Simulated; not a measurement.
# In3Bi2, r2SCAN: a self-consistent calculation at fixed positions

Program: an electronic-structure code (development build), plane waves with its own PAW datasets. The cell is a crystal's, with a point defect. It was generated, and needn't be a real material.

## Input

Lengths are in Å, energies in eV and positions fractional. Keys for the starting density, mixing and convergence are left out.

```yaml
crystal:
  lattice:
    - [5.409208, -0.046848, -0.018527]
    - [-2.745176, 4.736316, 0.02281]
    - [-0.022127, 0.018681, 6.512997]
  atoms:
    - { symbol: In, position: [0.98803, 0.984759, 0.464261] }
    - { symbol: In, position: [0.316349, 0.658669, 0.726459] }
    - { symbol: In, position: [0.68508, 0.349027, 0.254918] }
    - { symbol: Bi, position: [0.346782, 0.680472, 0.231887] }
    - { symbol: Bi, position: [0.646453, 0.343002, 0.743308] }
kpoints:
  mp_grid: { grid: [4, 4, 3], shift: [0.5, 0.0, 0.0] }
magnetization:
  spin_polarized: false
scf:
  occupations: { method: fermi_dirac, width: 0.0125 }
  lower_state_search: "off"
hamiltonian:
  pseudopotentials: { kind: paw }
  xc: r2scan
basis:
  ecutwfc: 500
```

## Result

- Free energy: -41657.3501 eV per cell, -8331.4700 eV per atom (its zero depends on the PAW datasets)
- Energy extrapolated to zero smearing: -41657.3497 eV per cell
- Valence electrons: 69
- k-points at the start of the run: 24
- Spin: not polarised

Electrons near each atom are the smooth valence density's integral over a sphere (radii in Å: In 1.40, Bi 1.40). The spheres may overlap, only waves up to 11 Å⁻¹ are summed, and the values aren't ionic charges.

| Atom | Electrons |
|---|---|
| In 1 | 11.29 |
| In 2 | 11.34 |
| In 3 | 11.36 |
| Bi 4 | 12.84 |
| Bi 5 | 12.83 |

Long-wave Fourier components of the smooth valence density, as its integral over the cell times exp(-iG·r), in electrons:

| h k l | d, Å | Re | Im |
|---|---|---|---|
| 0 0 1 | 6.513 | -12.1 | -2.55 |
| 1 -1 0 | 4.726 | -10.1 | -1.33 |
| 0 1 0 | 4.712 | -12.3 | 2.05 |
| 1 0 0 | 4.656 | -11.3 | 0.51 |
| 1 -1 -1 | 3.841 | -10.9 | 1.25 |
| 0 1 1 | 3.828 | -5.65 | -3.24 |
| 1 -1 1 | 3.809 | -5.80 | 0.08 |
| 0 1 -1 | 3.808 | -10.5 | 2.49 |
| 1 0 -1 | 3.793 | -9.15 | 1.45 |
| 1 0 1 | 3.783 | -7.72 | -3.33 |
| 0 0 2 | 3.256 | -25.3 | -0.98 |
| 1 -2 0 | 2.737 | 34.6 | 2.19 |
| 2 -1 0 | 2.704 | 33.9 | 2.16 |
| 1 1 0 | 2.696 | 33.9 | 0.05 |

This state isn't known to be the ground state.
